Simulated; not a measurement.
# Sb5Mn5Pd10, PBE: a self-consistent calculation at fixed positions

Program: an electronic-structure code (development build), plane waves with its own PAW datasets. The cell is a slab in vacuum. It was generated, and needn't be a real material.

## Input

Lengths are in Å, energies in eV and positions fractional. Keys for the starting density, mixing and convergence are left out.

```yaml
crystal:
  lattice:
    - [4.710951, 0.0, 0.0]
    - [2.443458, -3.948539, 0.0]
    - [0.0, 0.0, 31.596567]
  atoms:
    - { symbol: Sb, position: [0.196315, 0.201555, 0.07205] }
    - { symbol: Sb, position: [0.537678, 0.497472, 0.194526] }
    - { symbol: Sb, position: [0.881633, 0.803034, 0.313115] }
    - { symbol: Sb, position: [0.193702, 0.13547, 0.431224] }
    - { symbol: Sb, position: [0.522399, 0.437711, 0.548824] }
    - { symbol: Mn, position: [0.544519, 0.533596, 0.01537] }
    - { symbol: Mn, position: [0.84807, 0.863271, 0.136869] }
    - { symbol: Mn, position: [0.217117, 0.145209, 0.255215] }
    - { symbol: Mn, position: [0.544103, 0.462036, 0.372764] }
    - { symbol: Mn, position: [0.850823, 0.776887, 0.491918] }
    - { symbol: Pd, position: [0.536549, 0.534533, 0.102538] }
    - { symbol: Pd, position: [0.850318, 0.835551, 0.227778] }
    - { symbol: Pd, position: [0.182279, 0.15563, 0.34278] }
    - { symbol: Pd, position: [0.511976, 0.465001, 0.462611] }
    - { symbol: Pd, position: [0.85596, 0.76092, 0.581704] }
    - { symbol: Pd, position: [0.872668, 0.891692, 0.045545] }
    - { symbol: Pd, position: [0.212861, 0.172378, 0.163952] }
    - { symbol: Pd, position: [0.516876, 0.508076, 0.284108] }
    - { symbol: Pd, position: [0.86483, 0.795897, 0.40465] }
    - { symbol: Pd, position: [0.215986, 0.096952, 0.527482] }
kpoints:
  mp_grid: { grid: [5, 5, 1], shift: [0.0, 0.0, 0.0] }
magnetization:
  spin_polarized: false
scf:
  occupations: { method: fermi_dirac }
  lower_state_search: "off"
hamiltonian:
  pseudopotentials: { kind: paw }
  xc: pbe
basis:
  ecutwfc: 420
```

## Result

- Free energy: -121636.8924 eV per cell, -6081.8446 eV per atom (its zero depends on the PAW datasets)
- Energy extrapolated to zero smearing: -121636.0166 eV per cell
- Valence electrons: 330
- k-points at the start of the run: 13
- Spin: not polarised

Electrons near each atom are the smooth valence density's integral over a sphere (radii in Å: Sb 1.40, Mn 1.40, Pd 1.40). The spheres may overlap, only waves up to 11 Å⁻¹ are summed, and the values aren't ionic charges.

| Atom | Electrons |
|---|---|
| Sb 1 | 13.05 |
| Sb 2 | 13.05 |
| Sb 3 | 13.11 |
| Sb 4 | 13.07 |
| Sb 5 | 13.08 |
| Mn 6 | 13.92 |
| Mn 7 | 14.09 |
| Mn 8 | 14.16 |
| Mn 9 | 14.13 |
| Mn 10 | 14.11 |
| Pd 11 | 17.25 |
| Pd 12 | 17.30 |
| Pd 13 | 17.31 |
| Pd 14 | 17.29 |
| Pd 15 | 17.08 |
| Pd 16 | 17.22 |
| Pd 17 | 17.26 |
| Pd 18 | 17.31 |
| Pd 19 | 17.29 |
| Pd 20 | 17.24 |

Long-wave Fourier components of the smooth valence density, as its integral over the cell times exp(-iG·r), in electrons:

| h k l | d, Å | Re | Im |
|---|---|---|---|
| 0 0 1 | 31.597 | -52.2 | -159 |
| 0 0 2 | 15.798 | 40.3 | -28.1 |
| 0 0 3 | 10.532 | -25.8 | -19.1 |
| 0 0 4 | 7.899 | 14.4 | -40.8 |
| 0 0 5 | 6.319 | -2.18 | -1.46 |
| 0 0 6 | 5.266 | -10.3 | -26.0 |
| 0 0 7 | 4.514 | 12.9 | -4.43 |
| 1 1 0 | 4.085 | 1.37 | 7.12 |
| 1 1 1 | 4.051 | 10.6 | -6.90 |
| 1 1 -1 | 4.051 | 17.9 | -2.97 |
| 1 0 0 | 4.006 | -6.06 | 13.8 |
| 1 0 1 | 3.974 | -8.98 | 5.93 |
| 1 0 -1 | 3.974 | -3.09 | -1.16 |
| 1 1 2 | 3.955 | 15.2 | 10.4 |

This state isn't known to be the ground state.
